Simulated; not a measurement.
# AuBr4Tl2, a composed functional: a self-consistent calculation at fixed positions

Program: an electronic-structure code (development build), plane waves with its own PAW datasets. The cell is a known structure type with other elements put in, then strained and with its atoms displaced. It was generated, and needn't be a real material.

## Input

Lengths are in Å, energies in eV and positions fractional. Keys for the starting density, mixing and convergence are left out.

```yaml
crystal:
  lattice:
    - [7.424976, -0.015, 0.03451]
    - [-0.015, 7.321281, -0.013157]
    - [0.02063, -0.007865, 4.527436]
  atoms:
    - { symbol: Au, position: [0.003048, 0.015057, 0.002232] }
    - { symbol: Br, position: [0.236245, 0.234291, 0.993382] }
    - { symbol: Br, position: [0.765343, 0.223171, 0.015722] }
    - { symbol: Br, position: [0.779654, 0.767685, 0.988723] }
    - { symbol: Br, position: [0.232275, 0.76306, 0.009958] }
    - { symbol: Tl, position: [0.989899, 0.49401, 0.501243] }
    - { symbol: Tl, position: [0.497834, 0.007617, 0.50754] }
kpoints:
  mp_grid: { grid: [3, 3, 4], shift: [0.0, 0.5, 0.0] }
magnetization:
  spin_polarized: false
scf:
  occupations: { method: cold, width: 0.0314 }
  lower_state_search: "off"
hamiltonian:
  pseudopotentials: { kind: paw }
  xc: { exchange: { b88: 0.16, rpbe: 0.84 }, correlation: lyp }
basis:
  ecutwfc: 420
```

## Result

- Free energy: -47215.0165 eV per cell, -6745.0024 eV per atom (its zero depends on the PAW datasets)
- Energy extrapolated to zero smearing: -47215.0160 eV per cell
- Valence electrons: 73
- k-points at the start of the run: 19
- Spin: not polarised

Electrons near each atom are the smooth valence density's integral over a sphere (radii in Å: Au 1.40, Br 1.40, Tl 1.40). The spheres may overlap, only waves up to 11 Å⁻¹ are summed, and the values aren't ionic charges.

| Atom | Electrons |
|---|---|
| Au 1 | 18.09 |
| Br 2 | 6.20 |
| Br 3 | 6.22 |
| Br 4 | 6.14 |
| Br 5 | 6.11 |
| Tl 6 | 11.12 |
| Tl 7 | 11.12 |

Long-wave Fourier components of the smooth valence density, as its integral over the cell times exp(-iG·r), in electrons:

| h k l | d, Å | Re | Im |
|---|---|---|---|
| 1 0 0 | 7.425 | 20.2 | 0.14 |
| 0 1 0 | 7.321 | 20.0 | -2.49 |
| 1 -1 0 | 5.224 | -4.22 | 0.23 |
| 1 1 0 | 5.203 | -4.18 | -1.38 |
| 0 0 1 | 4.527 | 15.2 | 0.08 |
| 1 0 1 | 3.881 | 16.0 | -1.30 |
| 0 1 -1 | 3.857 | 16.0 | -0.62 |
| 1 0 -1 | 3.850 | 15.8 | -0.23 |
| 0 1 1 | 3.845 | 15.4 | -0.41 |
| 2 0 0 | 3.712 | 14.9 | 1.41 |
| 0 2 0 | 3.661 | 14.6 | -3.27 |
| 1 -1 1 | 3.437 | 28.8 | 1.94 |
| 1 1 1 | 3.422 | 28.5 | -1.79 |
| 1 1 -1 | 3.409 | 28.5 | 1.34 |

This state isn't known to be the ground state.
